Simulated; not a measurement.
# SeO2Ho2, a composed functional: a self-consistent calculation at fixed positions

Program: an electronic-structure code (development build), plane waves with its own PAW datasets. The cell is a known structure type with other elements put in, at an estimated volume. It was generated, and needn't be a real material.

## Input

Lengths are in Å, energies in eV and positions fractional. Keys for the starting density, mixing and convergence are left out.

```yaml
crystal:
  lattice:
    - [1.93942922, 3.35918909, 0.0]
    - [-1.93942922, 3.35918909, 0.0]
    - [0.0, 0.0, 6.90686487]
  atoms:
    - { symbol: Se, position: [0.0, 0.0, 0.0] }
    - { symbol: O, position: [0.3333, 0.3334, 0.62] }
    - { symbol: O, position: [0.6667, 0.6666, 0.38] }
    - { symbol: Ho, position: [0.3333, 0.3334, 0.29], spin: 4.0 }
    - { symbol: Ho, position: [0.6667, 0.6666, 0.71], spin: -4.0 }
kpoints:
  mp_grid: { grid: [3, 3, 2], shift: [0, 0, 0] }
magnetization:
  spin_polarized: true
scf:
  occupations: { method: gaussian, width: 0.0143 }
hamiltonian:
  pseudopotentials: { kind: paw }
  xc: { preset: r2scan0, exx: 0.092 }
basis:
  ecutwfc: 500
```

## Result

The hybrid ran on the mesh above. Its free energy and density were then corrected to a 5×5×3 mesh, by adding the change that an r2SCAN run showed between the two meshes.

- Free energy: -29287.6371 eV per cell, -5857.5274 eV per atom (its zero depends on the PAW datasets)
- Valence electrons: 70
- Spin: collinear
- Total spin moment of the cell: about 0.0 μB

Electrons near each atom are the smooth valence density's integral over a sphere (radii in Å: Se 1.40, O 0.95, Ho 1.40). The spheres may overlap, only waves up to 11 Å⁻¹ are summed, and the values aren't ionic charges. The spin moments are the program's own, from other spheres that don't overlap.

| Atom | Electrons | Spin moment, μB |
|---|---|---|
| Se 1 | 15.23 | 0.00 |
| O 2 | 5.74 | 0.01 |
| O 3 | 5.74 | -0.01 |
| Ho 4 | 18.76 | 3.96 |
| Ho 5 | 18.76 | -3.96 |

Long-wave Fourier components of the smooth valence density, as its integral over the cell times exp(-iG·r), in electrons:

| h k l | d, Å | Re | Im |
|---|---|---|---|
| 0 0 1 | 6.907 | -2.89 | 0.00 |
| 0 0 2 | 3.453 | -13.0 | 0.00 |
| 0 1 0 | 3.359 | -7.63 | 0.00 |
| 1 0 0 | 3.359 | -7.61 | 0.00 |
| 1 1 0 | 3.359 | -7.61 | 0.00 |
| 0 1 1 | 3.021 | 0.71 | 0.00 |
| 0 1 -1 | 3.021 | 34.9 | 0.00 |
| 1 0 1 | 3.021 | 0.69 | 0.00 |
| 1 0 -1 | 3.021 | 34.9 | 0.00 |
| 1 1 1 | 3.021 | 34.9 | 0.00 |
| 1 1 -1 | 3.021 | 0.69 | 0.00 |
| 0 1 2 | 2.408 | 21.7 | 0.00 |
| 0 1 -2 | 2.408 | 16.1 | 0.00 |
| 1 0 2 | 2.408 | 21.7 | 0.00 |

This state isn't known to be the ground state. A hybrid can settle in a wrong state on a partly filled d or f shell, so these values are doubtful.
